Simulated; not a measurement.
# Nb6N8, PBE: a self-consistent calculation at fixed positions

Program: an electronic-structure code (development build), plane waves with its own PAW datasets. The cell is a known structure type with other elements put in, at an estimated volume. It was generated, and needn't be a real material.

## Input

Lengths are in Å, energies in eV and positions fractional. Keys for the starting density, mixing and convergence are left out.

```yaml
crystal:
  lattice:
    - [-3.23749, 3.23749, 3.23749]
    - [3.23749, -3.23749, 3.23749]
    - [3.23749, 3.23749, -3.23749]
  atoms:
    - { symbol: Nb, position: [0.25, 0.625, 0.375] }
    - { symbol: Nb, position: [0.375, 0.25, 0.625] }
    - { symbol: Nb, position: [0.75, 0.875, 0.125] }
    - { symbol: Nb, position: [0.125, 0.75, 0.875] }
    - { symbol: Nb, position: [0.625, 0.375, 0.25] }
    - { symbol: Nb, position: [0.875, 0.125, 0.75] }
    - { symbol: "N", position: [0.126, 0.126, 0.126] }
    - { symbol: "N", position: [0.874, 0.5, 0.0] }
    - { symbol: "N", position: [0.5, 0.0, 0.374] }
    - { symbol: "N", position: [0.0, 0.874, 0.5] }
    - { symbol: "N", position: [0.374, 0.5, 0.0] }
    - { symbol: "N", position: [0.626, 0.626, 0.626] }
    - { symbol: "N", position: [0.0, 0.374, 0.5] }
    - { symbol: "N", position: [0.5, 0.0, 0.874] }
kpoints:
  mp_grid: { grid: [4, 4, 4], shift: [0.5, 0.5, 0.5] }
magnetization:
  spin_polarized: false
scf:
  occupations: { method: fermi_dirac }
  lower_state_search: "off"
hamiltonian:
  pseudopotentials: { kind: paw }
  xc: pbe
basis:
  ecutwfc: 420
```

## Result

- Free energy: -30394.6594 eV per cell, -2171.0471 eV per atom (its zero depends on the PAW datasets)
- Energy extrapolated to zero smearing: -30394.5266 eV per cell
- Valence electrons: 118
- k-points at the start of the run: 6
- Spin: not polarised

Electrons near each atom are the smooth valence density's integral over a sphere (radii in Å: Nb 1.40, N 1.02). The spheres may overlap, only waves up to 11 Å⁻¹ are summed, and the values aren't ionic charges.

| Atom | Electrons |
|---|---|
| Nb 1 | 11.86 |
| Nb 2 | 11.86 |
| Nb 3 | 11.86 |
| Nb 4 | 11.86 |
| Nb 5 | 11.86 |
| Nb 6 | 11.86 |
| N 7 | 5.07 |
| N 8 | 5.07 |
| N 9 | 5.07 |
| N 10 | 5.07 |
| N 11 | 5.07 |
| N 12 | 5.07 |
| N 13 | 5.07 |
| N 14 | 5.07 |

Long-wave Fourier components of the smooth valence density, as its integral over the cell times exp(-iG·r), in electrons:

| h k l | d, Å | Re | Im |
|---|---|---|---|
| 0 1 1 | 2.643 | 5.48 | 10.3 |
| 0 1 -2 | 2.643 | 5.48 | 10.3 |
| 0 2 -1 | 2.643 | -5.48 | 10.3 |
| 1 0 1 | 2.643 | 5.48 | 10.3 |
| 1 0 -2 | 2.643 | -5.48 | -10.3 |
| 1 1 0 | 2.643 | 5.48 | 10.3 |
| 1 1 -2 | 2.643 | -5.48 | -10.3 |
| 1 -2 0 | 2.643 | 5.48 | 10.3 |
| 1 -2 1 | 2.643 | -5.48 | -10.3 |
| 2 0 -1 | 2.643 | 5.48 | -10.3 |
| 2 -1 0 | 2.643 | -5.48 | 10.3 |
| 2 -1 -1 | 2.643 | -5.48 | 10.3 |
| 0 0 2 | 2.289 | 0.93 | 0.00 |
| 0 2 0 | 2.289 | 0.93 | 0.00 |

This state isn't known to be the ground state.
